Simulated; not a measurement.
# Si12Ir4, r2SCAN: a self-consistent calculation at fixed positions

Program: an electronic-structure code (development build), plane waves with its own PAW datasets. The cell is a slab in vacuum. It was generated, and needn't be a real material.

## Input

Lengths are in Å, energies in eV and positions fractional. Keys for the starting density, mixing and convergence are left out.

```yaml
crystal:
  lattice:
    - [4.317521, 0.0, 0.0]
    - [-2.107245, -7.625892, 0.0]
    - [0.0, 0.0, 22.70864972]
  atoms:
    - { symbol: Si, position: [0.421806, 0.907779, 0.461125] }
    - { symbol: Si, position: [0.873701, 0.668442, 0.60916527] }
    - { symbol: Si, position: [0.942968, 0.478062, 0.40565119] }
    - { symbol: Si, position: [0.322413, 0.220081, 0.56175806] }
    - { symbol: Si, position: [0.889652, 0.901399, 0.44923248] }
    - { symbol: Si, position: [0.306863, 0.659787, 0.60409906] }
    - { symbol: Si, position: [0.118403, 0.35972, 0.47600792] }
    - { symbol: Si, position: [0.484039, 0.12148, 0.6254653] }
    - { symbol: Si, position: [0.235783, 0.022661, 0.37430671] }
    - { symbol: Si, position: [0.636996, 0.777224, 0.52460026] }
    - { symbol: Si, position: [0.697561, 0.363831, 0.47688597] }
    - { symbol: Si, position: [0.021884, 0.117174, 0.62569329] }
    - { symbol: Ir, position: [0.796095, 0.153181, 0.40301306] }
    - { symbol: Ir, position: [0.177027, 0.925612, 0.55354922] }
    - { symbol: Ir, position: [0.537348, 0.614877, 0.42920823] }
    - { symbol: Ir, position: [0.919458, 0.356906, 0.57251197] }
kpoints:
  mp_grid: { grid: [4, 3, 1], shift: [0.0, 0.0, 0.0] }
magnetization:
  spin_polarized: false
scf:
  occupations: { method: fermi_dirac, width: 0.1254 }
  lower_state_search: "off"
hamiltonian:
  pseudopotentials: { kind: paw }
  xc: r2scan
efield:
  axis: 3
  dipole_correction: true
basis:
  ecutwfc: 500
```

## Result

- Free energy: -55448.6730 eV per cell, -3465.5421 eV per atom (its zero depends on the PAW datasets)
- Energy extrapolated to zero smearing: -55448.5403 eV per cell
- Valence electrons: 116
- k-points at the start of the run: 7
- Spin: not polarised

Electrons near each atom are the smooth valence density's integral over a sphere (radii in Å: Si 1.40, Ir 1.40). The spheres may overlap, only waves up to 11 Å⁻¹ are summed, and the values aren't ionic charges.

| Atom | Electrons |
|---|---|
| Si 1 | 4.43 |
| Si 2 | 3.91 |
| Si 3 | 4.16 |
| Si 4 | 5.01 |
| Si 5 | 4.54 |
| Si 6 | 3.90 |
| Si 7 | 4.63 |
| Si 8 | 4.44 |
| Si 9 | 3.43 |
| Si 10 | 4.28 |
| Si 11 | 4.69 |
| Si 12 | 4.38 |
| Ir 13 | 16.29 |
| Ir 14 | 16.65 |
| Ir 15 | 16.26 |
| Ir 16 | 16.49 |

Long-wave Fourier components of the smooth valence density, as the integral over the cell of the density times exp(-iG·r), in electrons:

| h k l | d, Å | Re | Im |
|---|---|---|---|
| 0 0 1 | 22.709 | -100 | 0.26 |
| 0 0 2 | 11.354 | 60.8 | -0.09 |
| 0 1 0 | 7.626 | 5.12 | -8.75 |
| 0 0 3 | 7.569 | -15.1 | 0.07 |
| 0 1 1 | 7.229 | -3.26 | 6.66 |
| 0 1 -1 | 7.229 | -3.75 | 5.55 |
| 0 1 2 | 6.331 | -1.03 | -1.64 |
| 0 1 -2 | 6.331 | 1.23 | 2.26 |
| 0 0 4 | 5.677 | -20.4 | -1.42 |
| 0 1 3 | 5.372 | 5.05 | -2.45 |
| 0 1 -3 | 5.372 | -0.77 | -11.5 |
| 0 1 4 | 4.554 | -6.59 | 2.78 |
| 0 1 -4 | 4.554 | 3.78 | 18.6 |
| 0 0 5 | 4.542 | 38.0 | 4.61 |

This state isn't known to be the ground state.
